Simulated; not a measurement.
# F6KRb2Bi, r2SCAN: a self-consistent calculation at fixed positions

Program: an electronic-structure code (development build), plane waves with its own PAW datasets. The cell is strained, with displaced atoms. It was generated, and needn't be a real material.

## Input

Lengths are in Å, energies in eV and positions fractional. Keys for the starting density, mixing and convergence are left out.

```yaml
crystal:
  lattice:
    - [-0.069242, 4.83191, 4.758456]
    - [4.584191, -0.010449, 4.699663]
    - [4.457741, 4.646666, 0.116002]
  atoms:
    - { symbol: F, position: [0.714113, 0.241978, 0.217379] }
    - { symbol: F, position: [0.231606, 0.759628, 0.199907] }
    - { symbol: F, position: [0.215616, 0.799699, 0.763066] }
    - { symbol: F, position: [0.722444, 0.256754, 0.786824] }
    - { symbol: F, position: [0.228868, 0.189535, 0.807184] }
    - { symbol: F, position: [0.800692, 0.772466, 0.210352] }
    - { symbol: K, position: [0.459431, 0.499944, 0.518585] }
    - { symbol: Rb, position: [0.232516, 0.328833, 0.19861] }
    - { symbol: Rb, position: [0.732137, 0.792508, 0.767738] }
    - { symbol: Bi, position: [0.017833, 0.965167, 0.030286] }
kpoints:
  mp_grid: { grid: [4, 4, 4], shift: [0.0, 0.5, 0.5] }
magnetization:
  spin_polarized: false
scf:
  occupations: { method: fermi_dirac }
  lower_state_search: "off"
hamiltonian:
  pseudopotentials: { kind: paw }
  xc: r2scan
basis:
  ecutwfc: 500
```

## Result

- Free energy: -25374.9945 eV per cell, -2537.4995 eV per atom (its zero depends on the PAW datasets)
- Energy extrapolated to zero smearing: -25374.9945 eV per cell
- Valence electrons: 84
- k-points at the start of the run: 32
- Spin: not polarised

Electrons near each atom are the smooth valence density's integral over a sphere (radii in Å: F 0.96, K 1.40, Rb 1.40, Bi 1.40). The spheres may overlap, only waves up to 11 Å⁻¹ are summed, and the values aren't ionic charges.

| Atom | Electrons |
|---|---|
| F 1 | 6.74 |
| F 2 | 6.89 |
| F 3 | 6.80 |
| F 4 | 6.70 |
| F 5 | 6.79 |
| F 6 | 6.82 |
| K 7 | 7.90 |
| Rb 8 | 7.45 |
| Rb 9 | 7.43 |
| Bi 10 | 13.63 |

Long-wave Fourier components of the smooth valence density, as its integral over the cell times exp(-iG·r), in electrons:

| h k l | d, Å | Re | Im |
|---|---|---|---|
| 1 0 0 | 5.492 | 7.10 | -3.21 |
| 0 1 0 | 5.406 | 8.65 | 2.83 |
| 1 1 1 | 5.385 | 12.9 | -0.65 |
| 0 0 1 | 5.212 | 16.5 | -0.89 |
| 1 0 1 | 4.739 | 18.1 | -5.56 |
| 1 1 0 | 4.668 | 19.8 | 8.22 |
| 0 1 1 | 4.552 | 18.9 | 4.33 |
| 2 1 1 | 3.390 | 11.9 | 2.20 |
| 1 -1 0 | 3.355 | 11.0 | -5.64 |
| 1 2 1 | 3.281 | 12.5 | -3.23 |
| 0 1 -1 | 3.265 | 11.6 | -3.04 |
| 1 0 -1 | 3.237 | 12.2 | 2.43 |
| 1 1 2 | 3.216 | 13.5 | -7.57 |
| 2 0 1 | 2.904 | -1.28 | -7.48 |

This state isn't known to be the ground state.
